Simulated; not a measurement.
# Ni3ZnN, HSE06: a self-consistent calculation at fixed positions

Program: an electronic-structure code (development build), plane waves with its own PAW datasets. The cell is a known structure type with other elements put in, at an estimated volume. It was generated, and needn't be a real material.

## Input

Lengths are in Å, energies in eV and positions fractional. Keys for the starting density, mixing and convergence are left out.

```yaml
crystal:
  lattice:
    - [3.74617562, 0.0, 0.0]
    - [0.0, 3.74617562, 0.0]
    - [0.0, 0.0, 3.74617562]
  atoms:
    - { symbol: Ni, position: [0.0, 0.5, 0.5], spin: 2.0 }
    - { symbol: Ni, position: [0.5, 0.0, 0.5], spin: -2.0 }
    - { symbol: Ni, position: [0.5, 0.5, 0.0], spin: 2.0 }
    - { symbol: Zn, position: [0.0, 0.0, 0.0] }
    - { symbol: "N", position: [0.5, 0.5, 0.5] }
kpoints:
  mp_grid: { grid: [5, 5, 5], shift: [0, 0, 0] }
magnetization:
  spin_polarized: true
scf:
  occupations: { method: fermi_dirac }
hamiltonian:
  pseudopotentials: { kind: paw }
  xc: hse06
basis:
  ecutwfc: 420
```

## Result

- Free energy: -21216.6996 eV per cell, -4243.3399 eV per atom (its zero depends on the PAW datasets)
- Energy extrapolated to zero smearing: -21216.6701 eV per cell
- Valence electrons: 71
- k-points at the start of the run: 18
- Spin: collinear, with every site's spin moment under 0.01 μB

Electrons near each atom are the smooth valence density's integral over a sphere (radii in Å: Ni 1.38, Zn 1.40, N 1.02). The spheres may overlap, only waves up to 11 Å⁻¹ are summed, and the values aren't ionic charges.

| Atom | Electrons |
|---|---|
| Ni 1 | 18.40 |
| Ni 2 | 18.40 |
| Ni 3 | 18.40 |
| Zn 4 | 11.40 |
| N 5 | 5.25 |

Long-wave Fourier components of the smooth valence density, as its integral over the cell times exp(-iG·r), in electrons:

| h k l | d, Å | Re | Im |
|---|---|---|---|
| 0 0 1 | 3.746 | -9.36 | 0.00 |
| 0 1 0 | 3.746 | -9.36 | 0.00 |
| 1 0 0 | 3.746 | -9.36 | 0.00 |
| 0 1 1 | 2.649 | -2.03 | 0.00 |
| 0 1 -1 | 2.649 | -2.03 | 0.00 |
| 1 0 1 | 2.649 | -2.03 | 0.00 |
| 1 0 -1 | 2.649 | -2.03 | 0.00 |
| 1 1 0 | 2.649 | -2.03 | 0.00 |
| 1 -1 0 | 2.649 | -2.03 | 0.00 |
| 1 1 1 | 2.163 | 38.0 | 0.00 |
| 1 1 -1 | 2.163 | 38.0 | 0.00 |
| 1 -1 1 | 2.163 | 38.0 | 0.00 |
| 1 -1 -1 | 2.163 | 38.0 | 0.00 |
| 0 0 2 | 1.873 | 37.7 | 0.00 |

This state isn't known to be the ground state.
